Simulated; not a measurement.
# Ni8Sn4V4, PBE: a self-consistent calculation at fixed positions

Program: an electronic-structure code (development build), plane waves with its own PAW datasets. The cell is strained, with displaced atoms. It was generated, and needn't be a real material.

## Input

Lengths are in Å, energies in eV and positions fractional. Keys for the starting density, mixing and convergence are left out.

```yaml
crystal:
  lattice:
    - [-5.992554, -0.034771, 0.084812]
    - [-0.084812, 0.126173, 6.225664]
    - [2.988643, 6.090444, 3.1966]
  atoms:
    - { symbol: Ni, position: [0.869984, 0.133569, 0.242993] }
    - { symbol: Ni, position: [0.376094, 0.595983, 0.263852] }
    - { symbol: Ni, position: [0.625039, 0.87553, 0.718545] }
    - { symbol: Ni, position: [0.10819, 0.377515, 0.751714] }
    - { symbol: Ni, position: [0.622318, 0.388298, 0.728018] }
    - { symbol: Ni, position: [0.099608, 0.91305, 0.728515] }
    - { symbol: Ni, position: [0.908281, 0.607653, 0.288573] }
    - { symbol: Ni, position: [0.38485, 0.146256, 0.261989] }
    - { symbol: Sn, position: [0.021289, 0.988321, 0.034075] }
    - { symbol: Sn, position: [0.5165, 0.524231, 0.008269] }
    - { symbol: Sn, position: [0.754534, 0.743396, 0.497273] }
    - { symbol: Sn, position: [0.246023, 0.219621, 0.516189] }
    - { symbol: V, position: [0.737586, 0.243797, 0.484622] }
    - { symbol: V, position: [0.269746, 0.74562, 0.503254] }
    - { symbol: V, position: [0.984684, 0.490881, 0.005269] }
    - { symbol: V, position: [0.491025, 0.002463, 0.007451] }
kpoints:
  mp_grid: { grid: [4, 4, 3], shift: [0.0, 0.0, 0.5] }
magnetization:
  spin_polarized: false
scf:
  occupations: { method: fermi_dirac }
  lower_state_search: "off"
hamiltonian:
  pseudopotentials: { kind: paw }
  xc: pbe
basis:
  ecutwfc: 420
```

## Result

- Free energy: -82465.1365 eV per cell, -5154.0710 eV per atom (its zero depends on the PAW datasets)
- Energy extrapolated to zero smearing: -82464.8482 eV per cell
- Valence electrons: 252
- k-points at the start of the run: 26
- Spin: not polarised

Electrons near each atom are the smooth valence density's integral over a sphere (radii in Å: Ni 1.38, Sn 1.40, V 1.40). The spheres may overlap, only waves up to 11 Å⁻¹ are summed, and the values aren't ionic charges.

| Atom | Electrons |
|---|---|
| Ni 1 | 17.94 |
| Ni 2 | 17.90 |
| Ni 3 | 17.91 |
| Ni 4 | 17.76 |
| Ni 5 | 17.78 |
| Ni 6 | 17.89 |
| Ni 7 | 17.90 |
| Ni 8 | 17.90 |
| Sn 9 | 12.51 |
| Sn 10 | 12.52 |
| Sn 11 | 12.67 |
| Sn 12 | 12.70 |
| V 13 | 12.37 |
| V 14 | 12.23 |
| V 15 | 12.16 |
| V 16 | 12.03 |

Long-wave Fourier components of the smooth valence density, as the integral over the cell of the density times exp(-iG·r), in electrons:

| h k l | d, Å | Re | Im |
|---|---|---|---|
| 0 0 1 | 6.006 | -13.8 | -3.95 |
| 0 1 1 | 5.619 | -4.12 | 0.84 |
| 0 1 0 | 5.432 | -2.09 | -5.61 |
| 1 0 -1 | 5.388 | 4.79 | -2.99 |
| 1 0 0 | 5.334 | 1.97 | 1.74 |
| 1 1 0 | 4.377 | 0.00 | -4.16 |
| 1 -1 -1 | 4.255 | 0.01 | -3.58 |
| 1 1 1 | 3.571 | 12.2 | -7.08 |
| 1 -1 -2 | 3.535 | -8.80 | 3.14 |
| 1 1 -1 | 3.504 | -7.70 | 0.37 |
| 0 1 2 | 3.432 | 2.89 | -4.49 |
| 1 -1 0 | 3.413 | 2.93 | -1.99 |
| 1 0 -2 | 3.348 | -5.39 | -2.19 |
| 1 0 1 | 3.310 | 0.26 | -1.37 |

This state isn't known to be the ground state. Spin polarisation was switched off, and a magnetic state may lie much lower.
